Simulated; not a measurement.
# YTe, HSE06 with spin-orbit coupling: a self-consistent calculation at fixed positions

Program: an electronic-structure code (development build), plane waves with its own PAW datasets. The cell matches entry 9008769 of the Crystallography Open Database, at 1.040 times its volume per atom.

## Input

Lengths are in Å, energies in eV and positions fractional. Keys for the starting density, mixing and convergence are left out.

```yaml
crystal:
  lattice:
    - [0.0, 3.087484, 3.087484]
    - [3.087484, 0.0, 3.087484]
    - [3.087484, 3.087484, 0.0]
  atoms:
    - { symbol: "Y", position: [0.0, 0.0, 0.0] }
    - { symbol: Te, position: [0.5, 0.5, 0.5] }
kpoints:
  mp_grid: { grid: [3, 3, 3], shift: [0, 0, 0] }
magnetization:
  noncollinear: true
  spin_orbit: true
scf:
  occupations: { method: gaussian, width: 0.0507 }
hamiltonian:
  pseudopotentials: { kind: paw_fr }
  xc: hse06
basis:
  ecutwfc: 420
```

## Result

The hybrid ran on the mesh above. Its free energy and density were then corrected to a 5×5×5 mesh, by adding the change that a PBE run showed between the two meshes.

- Free energy: -10835.3898 eV per cell, -5417.6949 eV per atom (its zero depends on the PAW datasets)
- Valence electrons: 27
- k-points at the start of the run: 4
- Spin: spinor wavefunctions, with every site's spin moment under 0.01 μB

Electrons near each atom are the smooth valence density's integral over a sphere (radii in Å: Y 1.40, Te 1.40). The spheres may overlap, only waves up to 11 Å⁻¹ are summed, and the values aren't ionic charges.

| Atom | Electrons |
|---|---|
| Y 1 | 8.81 |
| Te 2 | 14.29 |

Long-wave Fourier components of the smooth valence density, as its integral over the cell times exp(-iG·r), in electrons:

| h k l | d, Å | Re | Im |
|---|---|---|---|
| 0 0 1 | 3.565 | -4.60 | 0.00 |
| 0 1 0 | 3.565 | -4.60 | 0.00 |
| 1 0 0 | 3.565 | -4.60 | 0.00 |
| 1 1 1 | 3.565 | -4.60 | 0.00 |
| 0 1 1 | 3.087 | 14.9 | 0.00 |
| 1 0 1 | 3.087 | 14.9 | 0.00 |
| 1 1 0 | 3.087 | 14.9 | 0.00 |
| 0 1 -1 | 2.183 | 10.0 | 0.00 |
| 1 0 -1 | 2.183 | 10.0 | 0.00 |
| 1 1 2 | 2.183 | 10.0 | 0.00 |
| 1 2 1 | 2.183 | 10.0 | 0.00 |
| 1 -1 0 | 2.183 | 10.0 | 0.00 |
| 2 1 1 | 2.183 | 10.0 | 0.00 |
| 0 1 2 | 1.862 | -2.91 | 0.00 |

A later search on this cell and these settings reached a state 14 meV per atom lower, so the state above isn't the ground state.
